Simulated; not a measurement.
# Ga4As4P, RPBE: a self-consistent calculation at fixed positions

Program: an electronic-structure code (development build), plane waves with its own PAW datasets. The cell is a crystal's, with a point defect. It was generated, and needn't be a real material.

## Input

Lengths are in Å, energies in eV and positions fractional. Keys for the starting density, mixing and convergence are left out.

```yaml
crystal:
  lattice:
    - [-5.829253, -0.126294, 0.123121]
    - [-0.123121, 0.001635, 5.978822]
    - [-2.849893, 5.65752, 3.052606]
  atoms:
    - { symbol: Ga, position: [0.92186, 0.003336, 0.044401] }
    - { symbol: Ga, position: [0.528985, 0.543229, 0.961559] }
    - { symbol: Ga, position: [0.223919, 0.733341, 0.523556] }
    - { symbol: Ga, position: [0.73495, 0.248391, 0.518123] }
    - { symbol: As, position: [0.662363, 0.135785, 0.222376] }
    - { symbol: As, position: [0.088898, 0.651698, 0.29563] }
    - { symbol: As, position: [0.915267, 0.899187, 0.74037] }
    - { symbol: As, position: [0.389924, 0.376575, 0.769101] }
    - { symbol: P, position: [0.682465, 0.608582, 0.375285] }
kpoints:
  mp_grid: { grid: [4, 4, 3], shift: [0.0, 0.0, 0.0] }
magnetization:
  spin_polarized: false
scf:
  occupations: { method: fermi_dirac }
  lower_state_search: "off"
hamiltonian:
  pseudopotentials: { kind: paw }
  xc: rpbe
basis:
  ecutwfc: 420
```

## Result

- Free energy: -35356.3589 eV per cell, -3928.4843 eV per atom (its zero depends on the PAW datasets)
- Energy extrapolated to zero smearing: -35356.3103 eV per cell
- Valence electrons: 117
- k-points at the start of the run: 26
- Spin: not polarised

Electrons near each atom are the smooth valence density's integral over a sphere (radii in Å: Ga 1.40, As 1.40, P 1.39). The spheres may overlap, only waves up to 11 Å⁻¹ are summed, and the values aren't ionic charges.

| Atom | Electrons |
|---|---|
| Ga 1 | 12.77 |
| Ga 2 | 11.93 |
| Ga 3 | 12.24 |
| Ga 4 | 12.52 |
| As 5 | 14.55 |
| As 6 | 14.36 |
| As 7 | 14.19 |
| As 8 | 14.25 |
| P 9 | 5.25 |

Long-wave Fourier components of the smooth valence density, as its integral over the cell times exp(-iG·r), in electrons:

| h k l | d, Å | Re | Im |
|---|---|---|---|
| 0 0 1 | 5.716 | -3.89 | 0.41 |
| 0 1 1 | 5.299 | 7.43 | -8.87 |
| 0 1 0 | 5.291 | -1.19 | 4.39 |
| 1 0 0 | 5.282 | 3.49 | 13.3 |
| 1 0 1 | 5.098 | 2.48 | 0.34 |
| 1 1 1 | 4.259 | -1.23 | 3.69 |
| 1 -1 0 | 4.085 | 2.24 | -1.53 |
| 1 1 0 | 3.467 | 44.0 | 43.9 |
| 1 -1 -1 | 3.375 | 36.2 | -28.7 |
| 1 1 2 | 3.366 | 28.9 | -43.3 |
| 1 -1 1 | 3.274 | 36.3 | 45.8 |
| 1 0 -1 | 3.254 | -13.5 | 12.3 |
| 0 1 2 | 3.216 | -10.2 | -15.9 |
| 0 1 -1 | 3.210 | 2.39 | 0.10 |

This state isn't known to be the ground state.
